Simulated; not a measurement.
# O4In2Ag2, r2SCAN: a self-consistent calculation at fixed positions

Program: an electronic-structure code (development build), plane waves with its own PAW datasets. The cell is strained, with displaced atoms. It was generated, and needn't be a real material.

## Input

Lengths are in Å, energies in eV and positions fractional. Keys for the starting density, mixing and convergence are left out.

```yaml
crystal:
  lattice:
    - [1.645984, 2.931753, -0.036508]
    - [-1.740976, 2.986597, -0.040653]
    - [0.015691, -0.168656, 12.859639]
  atoms:
    - { symbol: O, position: [0.234023, 0.369002, 0.087031] }
    - { symbol: O, position: [0.623171, 0.734357, 0.587863] }
    - { symbol: O, position: [0.369402, 0.31527, 0.413162] }
    - { symbol: O, position: [0.649768, 0.608786, 0.912387] }
    - { symbol: In, position: [0.935777, 0.016322, 0.995979] }
    - { symbol: In, position: [0.004291, 0.015899, 0.508434] }
    - { symbol: Ag, position: [0.283152, 0.349414, 0.249668] }
    - { symbol: Ag, position: [0.628534, 0.715894, 0.75307] }
kpoints:
  mp_grid: { grid: [6, 6, 2], shift: [0.5, 0.5, 0.5] }
magnetization:
  spin_polarized: false
scf:
  occupations: { method: fermi_dirac }
  lower_state_search: "off"
hamiltonian:
  pseudopotentials: { kind: paw }
  xc: r2scan
basis:
  ecutwfc: 500
```

## Result

- Free energy: -28704.5601 eV per cell, -3588.0700 eV per atom (its zero depends on the PAW datasets)
- Energy extrapolated to zero smearing: -28704.5562 eV per cell
- Valence electrons: 88
- k-points at the start of the run: 36
- Spin: not polarised

Electrons near each atom are the smooth valence density's integral over a sphere (radii in Å: O 0.95, In 1.40, Ag 1.40). The spheres may overlap, only waves up to 11 Å⁻¹ are summed, and the values aren't ionic charges.

| Atom | Electrons |
|---|---|
| O 1 | 5.63 |
| O 2 | 5.69 |
| O 3 | 5.62 |
| O 4 | 5.67 |
| In 5 | 11.40 |
| In 6 | 11.43 |
| Ag 7 | 18.02 |
| Ag 8 | 18.04 |

Long-wave Fourier components of the smooth valence density, as the integral over the cell of the density times exp(-iG·r), in electrons:

| h k l | d, Å | Re | Im |
|---|---|---|---|
| 0 0 1 | 12.856 | 0.40 | 0.99 |
| 0 0 2 | 6.428 | -1.72 | -0.02 |
| 0 0 3 | 4.285 | -0.89 | 2.18 |
| 0 0 4 | 3.214 | 31.2 | -1.74 |
| 0 1 0 | 2.980 | -3.97 | 0.49 |
| 1 1 0 | 2.957 | -9.34 | -1.03 |
| 0 1 -1 | 2.912 | 25.9 | -6.08 |
| 1 1 -1 | 2.899 | -26.6 | -2.22 |
| 1 0 0 | 2.898 | -5.39 | -1.42 |
| 0 1 1 | 2.894 | -33.1 | 5.10 |
| 1 1 1 | 2.866 | 26.9 | 3.99 |
| 1 0 -1 | 2.834 | 30.6 | 9.53 |
| 1 0 1 | 2.821 | -25.1 | -4.38 |
| 0 1 -2 | 2.719 | 17.7 | -1.49 |

This state isn't known to be the ground state.
